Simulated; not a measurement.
# Cu6P2, r2SCAN: a self-consistent calculation at fixed positions

Program: an electronic-structure code (development build), plane waves with its own PAW datasets. The cell is strained, with displaced atoms. It was generated, and needn't be a real material.

## Input

Lengths are in Å, energies in eV and positions fractional. Keys for the starting density, mixing and convergence are left out.

```yaml
crystal:
  lattice:
    - [4.170777, 0.045135, -0.10202]
    - [-2.0463, 3.585091, 0.198397]
    - [-0.179157, 0.29887, 7.287039]
  atoms:
    - { symbol: Cu, position: [0.018789, 0.990965, 0.194199] }
    - { symbol: Cu, position: [0.060505, 0.080437, 0.801065] }
    - { symbol: P, position: [0.298499, 0.636967, 0.30181] }
    - { symbol: P, position: [0.692937, 0.338411, 0.694312] }
    - { symbol: Cu, position: [0.321172, 0.673061, 0.584174] }
    - { symbol: Cu, position: [0.737777, 0.345704, 0.423317] }
    - { symbol: Cu, position: [0.333768, 0.676375, 0.976586] }
    - { symbol: Cu, position: [0.652327, 0.348675, 0.036195] }
kpoints:
  mp_grid: { grid: [5, 5, 3], shift: [0.0, 0.0, 0.0] }
magnetization:
  spin_polarized: false
scf:
  occupations: { method: fermi_dirac }
  lower_state_search: "off"
hamiltonian:
  pseudopotentials: { kind: paw }
  xc: r2scan
basis:
  ecutwfc: 500
```

## Result

- Free energy: -41304.2726 eV per cell, -5163.0341 eV per atom (its zero depends on the PAW datasets)
- Energy extrapolated to zero smearing: -41304.2307 eV per cell
- Valence electrons: 124
- k-points at the start of the run: 38
- Spin: not polarised

Electrons near each atom are the smooth valence density's integral over a sphere (radii in Å: Cu 1.40, P 1.39). The spheres may overlap, only waves up to 11 Å⁻¹ are summed, and the values aren't ionic charges.

| Atom | Electrons |
|---|---|
| Cu 1 | 18.55 |
| Cu 2 | 18.59 |
| P 3 | 4.96 |
| P 4 | 5.06 |
| Cu 5 | 18.90 |
| Cu 6 | 19.04 |
| Cu 7 | 18.61 |
| Cu 8 | 18.61 |

Long-wave Fourier components of the smooth valence density, as the integral over the cell of the density times exp(-iG·r), in electrons:

| h k l | d, Å | Re | Im |
|---|---|---|---|
| 0 0 1 | 7.262 | 13.0 | -0.54 |
| 1 0 0 | 3.645 | 3.67 | -7.01 |
| 0 0 2 | 3.631 | 17.5 | -3.98 |
| 0 1 0 | 3.598 | -5.79 | -4.72 |
| 1 -1 0 | 3.567 | -7.08 | 0.41 |
| 0 1 1 | 3.335 | 2.46 | -1.01 |
| 1 -1 -1 | 3.314 | 32.5 | -4.72 |
| 1 0 -1 | 3.260 | -17.7 | -2.11 |
| 1 0 1 | 3.254 | 19.1 | -7.68 |
| 0 1 -1 | 3.123 | 14.7 | -1.04 |
| 1 -1 1 | 3.100 | -1.04 | -2.82 |
| 0 1 2 | 2.668 | -25.0 | 5.22 |
| 1 -1 -2 | 2.659 | -45.2 | 2.47 |
| 1 0 -2 | 2.575 | -26.6 | 1.12 |

This state isn't known to be the ground state.
